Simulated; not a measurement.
# Se2ScRb, a composed functional: a self-consistent calculation at fixed positions

Program: an electronic-structure code (development build), plane waves with its own PAW datasets. The cell is a known structure type with other elements put in, then strained and with its atoms displaced. It was generated, and needn't be a real material.

## Input

Lengths are in Å, energies in eV and positions fractional. Keys for the starting density, mixing and convergence are left out.

```yaml
crystal:
  lattice:
    - [2.056308, 3.593688, -0.006991]
    - [-2.065487, 3.598987, -0.000488]
    - [-0.00908, -2.405619, 7.681969]
  atoms:
    - { symbol: Se, position: [0.133366, 0.319257, 0.709539] }
    - { symbol: Se, position: [0.798123, 0.675992, 0.290519] }
    - { symbol: Sc, position: [0.547871, 0.525678, 0.501295] }
    - { symbol: Rb, position: [0.943291, 0.982707, 0.026479] }
kpoints:
  mp_grid: { grid: [5, 5, 3], shift: [0.0, 0.5, 0.5] }
magnetization:
  spin_polarized: false
scf:
  occupations: { method: fermi_dirac }
  lower_state_search: "off"
hamiltonian:
  pseudopotentials: { kind: paw }
  xc:
    exchange: { pbe: { weight: 1.0, kappa: 1.011, mu: 0.2056 } }
    correlation: pbe
basis:
  ecutwfc: 420
```

## Result

- Free energy: -16328.7741 eV per cell, -4082.1935 eV per atom (its zero depends on the PAW datasets)
- Energy extrapolated to zero smearing: -16328.7741 eV per cell
- Valence electrons: 52
- k-points at the start of the run: 38
- Spin: not polarised

Electrons near each atom are the smooth valence density's integral over a sphere (radii in Å: Se 1.40, Sc 1.40, Rb 1.40). The spheres may overlap, only waves up to 11 Å⁻¹ are summed, and the values aren't ionic charges.

| Atom | Electrons |
|---|---|
| Se 1 | 15.09 |
| Se 2 | 15.12 |
| Sc 3 | 9.46 |
| Rb 4 | 7.52 |

Long-wave Fourier components of the smooth valence density, as its integral over the cell times exp(-iG·r), in electrons:

| h k l | d, Å | Re | Im |
|---|---|---|---|
| 0 0 1 | 7.679 | -9.75 | -1.19 |
| 0 0 2 | 3.840 | -9.46 | -1.88 |
| 1 1 -1 | 3.554 | 2.15 | 7.15 |
| 0 1 0 | 3.539 | -12.5 | 1.54 |
| 1 0 0 | 3.528 | 9.71 | 6.47 |
| 1 1 0 | 3.431 | -12.5 | -6.38 |
| 0 1 -1 | 3.417 | -6.53 | -0.01 |
| 1 0 -1 | 3.416 | -11.5 | -4.53 |
| 1 1 -2 | 3.053 | 28.2 | 4.90 |
| 0 1 1 | 3.043 | 32.2 | -0.98 |
| 1 0 1 | 3.031 | 25.5 | 2.26 |
| 1 1 1 | 2.832 | 4.85 | 5.46 |
| 1 0 -2 | 2.828 | -2.91 | 4.14 |
| 0 1 -2 | 2.825 | 14.8 | 2.75 |

This state isn't known to be the ground state.
